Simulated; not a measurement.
# Cs2Au2Te2, r2SCAN: a self-consistent calculation at fixed positions

Program: an electronic-structure code (development build), plane waves with its own PAW datasets. The cell is strained, with displaced atoms. It was generated, and needn't be a real material.

## Input

Lengths are in Å, energies in eV and positions fractional. Keys for the starting density, mixing and convergence are left out.

```yaml
crystal:
  lattice:
    - [6.289406, 0.013207, -0.003625]
    - [0.011327, 5.366689, 0.007495]
    - [-0.004186, 0.01009, 7.222692]
  atoms:
    - { symbol: Cs, position: [0.250932, 0.506239, 0.706106] }
    - { symbol: Cs, position: [0.745249, 0.510028, 0.293621] }
    - { symbol: Au, position: [0.996739, 0.005718, 0.006314] }
    - { symbol: Au, position: [0.491523, 0.989315, 0.010618] }
    - { symbol: Te, position: [0.253967, 0.984485, 0.287281] }
    - { symbol: Te, position: [0.751418, 0.001532, 0.707665] }
kpoints:
  mp_grid: { grid: [3, 4, 3], shift: [0.5, 0.0, 0.5] }
magnetization:
  spin_polarized: false
scf:
  occupations: { method: cold, width: 0.2055 }
  lower_state_search: "off"
hamiltonian:
  pseudopotentials: { kind: paw }
  xc: r2scan
basis:
  ecutwfc: 500
```

## Result

- Free energy: -51693.3894 eV per cell, -8615.5649 eV per atom (its zero depends on the PAW datasets)
- Energy extrapolated to zero smearing: -51693.3894 eV per cell
- Valence electrons: 88
- k-points at the start of the run: 19
- Spin: not polarised

Electrons near each atom are the smooth valence density's integral over a sphere (radii in Å: Cs 1.40, Au 1.40, Te 1.40). The spheres may overlap, only waves up to 11 Å⁻¹ are summed, and the values aren't ionic charges.

| Atom | Electrons |
|---|---|
| Cs 1 | 6.68 |
| Cs 2 | 6.68 |
| Au 3 | 17.88 |
| Au 4 | 17.91 |
| Te 5 | 14.24 |
| Te 6 | 14.14 |

Long-wave Fourier components of the smooth valence density, as the integral over the cell of the density times exp(-iG·r), in electrons:

| h k l | d, Å | Re | Im |
|---|---|---|---|
| 0 0 1 | 7.223 | 23.7 | -1.95 |
| 1 0 0 | 6.289 | -0.44 | -0.53 |
| 0 1 0 | 5.367 | 46.8 | 2.29 |
| 1 0 -1 | 4.746 | 14.2 | -1.86 |
| 1 0 1 | 4.740 | -13.9 | 0.07 |
| 0 1 1 | 4.314 | 27.9 | -1.53 |
| 0 1 -1 | 4.302 | 25.0 | 1.71 |
| 1 1 0 | 4.091 | 1.23 | -1.93 |
| 1 -1 0 | 4.074 | -1.17 | 1.12 |
| 0 0 2 | 3.611 | 0.66 | -3.52 |
| 1 1 1 | 3.562 | -28.6 | -2.08 |
| 1 1 -1 | 3.558 | 28.3 | -2.26 |
| 1 -1 -1 | 3.553 | 28.5 | -0.56 |
| 1 -1 1 | 3.544 | -27.9 | 1.73 |

This state isn't known to be the ground state.
